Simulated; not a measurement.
# W4Hf2, PBE: a self-consistent calculation at fixed positions

Program: an electronic-structure code (development build), plane waves with its own PAW datasets. The cell matches entry 1538107 of the Crystallography Open Database, at 1.014 times its volume per atom.

## Input

Lengths are in Å, energies in eV and positions fractional. Keys for the starting density, mixing and convergence are left out.

```yaml
crystal:
  lattice:
    - [0.0, 3.81745796, 3.81745796]
    - [3.81745796, 0.0, 3.81745796]
    - [3.81745796, 3.81745796, 0.0]
  atoms:
    - { symbol: W, position: [0.625, 0.625, 0.625] }
    - { symbol: W, position: [0.125, 0.625, 0.625] }
    - { symbol: W, position: [0.625, 0.625, 0.125] }
    - { symbol: W, position: [0.625, 0.125, 0.625] }
    - { symbol: Hf, position: [0.0, 0.0, 0.0] }
    - { symbol: Hf, position: [0.25, 0.25, 0.25] }
kpoints:
  mp_grid: { grid: [4, 4, 4], shift: [0.0, 0.0, 0.0] }
magnetization:
  spin_polarized: false
scf:
  occupations: { method: methfessel_paxton, width: 0.0261 }
  lower_state_search: "off"
hamiltonian:
  pseudopotentials: { kind: paw }
  xc: pbe
basis:
  ecutwfc: 420
```

## Result

- Free energy: -72983.1118 eV per cell, -12163.8520 eV per atom (its zero depends on the PAW datasets)
- Energy extrapolated to zero smearing: -72983.1118 eV per cell
- Valence electrons: 108
- k-points at the start of the run: 8
- Spin: not polarised

Electrons near each atom are the smooth valence density's integral over a sphere (radii in Å: W 1.40, Hf 1.40). The spheres may overlap, only waves up to 11 Å⁻¹ are summed, and the values aren't ionic charges.

| Atom | Electrons |
|---|---|
| W 1 | 12.65 |
| W 2 | 12.65 |
| W 3 | 12.65 |
| W 4 | 12.65 |
| Hf 5 | 23.88 |
| Hf 6 | 23.88 |

Long-wave Fourier components of the smooth valence density, as its integral over the cell times exp(-iG·r), in electrons:

| h k l | d, Å | Re | Im |
|---|---|---|---|
| 0 0 1 | 4.408 | 6.71 | -6.71 |
| 0 1 0 | 4.408 | 6.71 | -6.71 |
| 1 0 0 | 4.408 | 6.71 | -6.71 |
| 1 1 1 | 4.408 | 6.71 | 6.71 |
| 0 1 -1 | 2.699 | 32.2 | 0.00 |
| 1 0 -1 | 2.699 | 32.2 | 0.00 |
| 1 1 2 | 2.699 | 32.2 | 0.00 |
| 1 2 1 | 2.699 | 32.2 | 0.00 |
| 1 -1 0 | 2.699 | 32.2 | 0.00 |
| 2 1 1 | 2.699 | 32.2 | 0.00 |
| 0 1 2 | 2.302 | 21.1 | 21.1 |
| 0 2 1 | 2.302 | 21.1 | 21.1 |
| 1 0 2 | 2.302 | 21.1 | 21.1 |
| 1 1 -1 | 2.302 | 21.1 | -21.1 |

This state isn't known to be the ground state.
